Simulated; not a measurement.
# Zn10Lu2, a composed functional: a self-consistent calculation at fixed positions

Program: an electronic-structure code (development build), plane waves with its own PAW datasets. The cell is a known structure type with other elements put in, then strained and with its atoms displaced. It was generated, and needn't be a real material.

## Input

Lengths are in Å, energies in eV and positions fractional. Keys for the starting density, mixing and convergence are left out.

```yaml
crystal:
  lattice:
    - [5.378553, 0.001879, 0.002372]
    - [-2.687649, 4.660062, -0.001727]
    - [0.003918, -0.001031, 8.877712]
  atoms:
    - { symbol: Zn, position: [0.318759, 0.690927, 0.657771] }
    - { symbol: Zn, position: [0.621876, 0.328922, 0.150752] }
    - { symbol: Zn, position: [0.144257, 0.839971, 0.914298] }
    - { symbol: Zn, position: [0.324879, 0.151229, 0.459872] }
    - { symbol: Zn, position: [0.141866, 0.316273, 0.970451] }
    - { symbol: Zn, position: [0.790917, 0.169498, 0.435278] }
    - { symbol: Zn, position: [0.606274, 0.759431, 0.961142] }
    - { symbol: Zn, position: [0.80025, 0.654065, 0.463554] }
    - { symbol: Zn, position: [0.036653, 0.04228, 0.135456] }
    - { symbol: Zn, position: [0.042227, 0.037574, 0.65608] }
    - { symbol: Lu, position: [0.288594, 0.698503, 0.229939] }
    - { symbol: Lu, position: [0.665203, 0.326351, 0.739827] }
kpoints:
  mp_grid: { grid: [4, 4, 2], shift: [0.0, 0.0, 0.0] }
magnetization:
  spin_polarized: false
scf:
  occupations: { method: methfessel_paxton, width: 0.2622 }
  lower_state_search: "off"
hamiltonian:
  pseudopotentials: { kind: paw }
  xc: { exchange: r2scan, correlation: pbe }
basis:
  ecutwfc: 500
```

## Result

- Free energy: -62731.0774 eV per cell, -5227.5898 eV per atom (its zero depends on the PAW datasets)
- Energy extrapolated to zero smearing: -62731.0741 eV per cell
- Valence electrons: 170
- k-points at the start of the run: 20
- Spin: not polarised

Electrons near each atom are the smooth valence density's integral over a sphere (radii in Å: Zn 1.40, Lu 1.40). The spheres may overlap, only waves up to 11 Å⁻¹ are summed, and the values aren't ionic charges.

| Atom | Electrons |
|---|---|
| Zn 1 | 11.02 |
| Zn 2 | 11.03 |
| Zn 3 | 11.34 |
| Zn 4 | 11.48 |
| Zn 5 | 11.74 |
| Zn 6 | 11.24 |
| Zn 7 | 11.30 |
| Zn 8 | 11.28 |
| Zn 9 | 11.73 |
| Zn 10 | 11.42 |
| Lu 11 | 22.76 |
| Lu 12 | 22.77 |

Long-wave Fourier components of the smooth valence density, as its integral over the cell times exp(-iG·r), in electrons:

| h k l | d, Å | Re | Im |
|---|---|---|---|
| 0 0 1 | 8.878 | 2.50 | 2.10 |
| 0 1 0 | 4.661 | 1.99 | -2.60 |
| 1 0 0 | 4.660 | -1.63 | -8.66 |
| 1 -1 0 | 4.657 | -7.46 | -11.2 |
| 0 0 2 | 4.439 | -4.83 | -11.9 |
| 1 0 1 | 4.127 | -13.3 | -13.0 |
| 0 1 -1 | 4.127 | -16.6 | 9.88 |
| 0 1 1 | 4.126 | 9.89 | 7.40 |
| 1 -1 1 | 4.126 | 19.5 | 15.9 |
| 1 0 -1 | 4.125 | 17.4 | -11.8 |
| 1 -1 -1 | 4.123 | -9.27 | 7.50 |
| 1 0 2 | 3.215 | 6.22 | 5.26 |
| 0 1 -2 | 3.215 | 17.9 | -1.24 |
| 1 -1 2 | 3.215 | 35.2 | 3.65 |

This state isn't known to be the ground state.
